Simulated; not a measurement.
# Ru4Re2, PBE with spin-orbit coupling: a self-consistent calculation at fixed positions

Program: an electronic-structure code (development build), plane waves with its own PAW datasets. The cell is a known structure type with other elements put in, at an estimated volume. It was generated, and needn't be a real material.

## Input

Lengths are in Å, energies in eV and positions fractional. Keys for the starting density, mixing and convergence are left out.

```yaml
crystal:
  lattice:
    - [0.0, 3.393548, 3.393548]
    - [3.393548, 0.0, 3.393548]
    - [3.393548, 3.393548, 0.0]
  atoms:
    - { symbol: Ru, position: [0.625, 0.625, 0.625], spin: 2, spin_axis: [0.70711, 0.70711, 0.0] }
    - { symbol: Ru, position: [0.125, 0.625, 0.625], spin: 2, spin_axis: [0.70711, 0.70711, 0.0] }
    - { symbol: Ru, position: [0.625, 0.625, 0.125], spin: 2, spin_axis: [0.70711, 0.70711, 0.0] }
    - { symbol: Ru, position: [0.625, 0.125, 0.625], spin: 2, spin_axis: [0.70711, 0.70711, 0.0] }
    - { symbol: Re, position: [0.0, 0.0, 0.0], spin: 2, spin_axis: [0.70711, 0.70711, 0.0] }
    - { symbol: Re, position: [0.25, 0.25, 0.25], spin: 2, spin_axis: [0.70711, 0.70711, 0.0] }
kpoints:
  mp_grid: { grid: [5, 5, 5], shift: [0.0, 0.0, 0.0] }
magnetization:
  noncollinear: true
  spin_orbit: true
scf:
  occupations: { method: fermi_dirac }
hamiltonian:
  pseudopotentials: { kind: paw_fr }
  xc: pbe
basis:
  ecutwfc: 420
```

## Result

- Free energy: -45306.6285 eV per cell, -7551.1047 eV per atom (its zero depends on the PAW datasets)
- Energy extrapolated to zero smearing: -45306.5021 eV per cell
- Valence electrons: 94
- k-points at the start of the run: 27
- Spin: spinor wavefunctions, with every site's spin moment under 0.01 μB

Electrons near each atom are the smooth valence density's integral over a sphere (radii in Å: Ru 1.40, Re 1.40). The spheres may overlap, only waves up to 11 Å⁻¹ are summed, and the values aren't ionic charges.

| Atom | Electrons |
|---|---|
| Ru 1 | 16.14 |
| Ru 2 | 16.14 |
| Ru 3 | 16.14 |
| Ru 4 | 16.14 |
| Re 5 | 13.70 |
| Re 6 | 13.70 |

Long-wave Fourier components of the smooth valence density, as its integral over the cell times exp(-iG·r), in electrons:

| h k l | d, Å | Re | Im |
|---|---|---|---|
| 0 0 1 | 3.918 | -6.24 | 6.24 |
| 0 1 0 | 3.918 | -6.24 | 6.24 |
| 1 0 0 | 3.918 | -6.24 | 6.24 |
| 1 1 1 | 3.918 | -6.24 | -6.24 |
| 1 -1 0 | 2.400 | 12.3 | 0.00 |
| 0 1 -1 | 2.400 | 12.3 | 0.00 |
| 1 0 -1 | 2.400 | 12.3 | 0.00 |
| 1 2 1 | 2.400 | 12.3 | 0.00 |
| 2 1 1 | 2.400 | 12.3 | 0.00 |
| 1 1 2 | 2.400 | 12.3 | 0.00 |
| 0 1 2 | 2.046 | 13.1 | 13.1 |
| 0 2 1 | 2.046 | 13.1 | 13.1 |
| 1 0 2 | 2.046 | 13.1 | 13.1 |
| 1 2 0 | 2.046 | 13.1 | 13.1 |

This state isn't known to be the ground state.
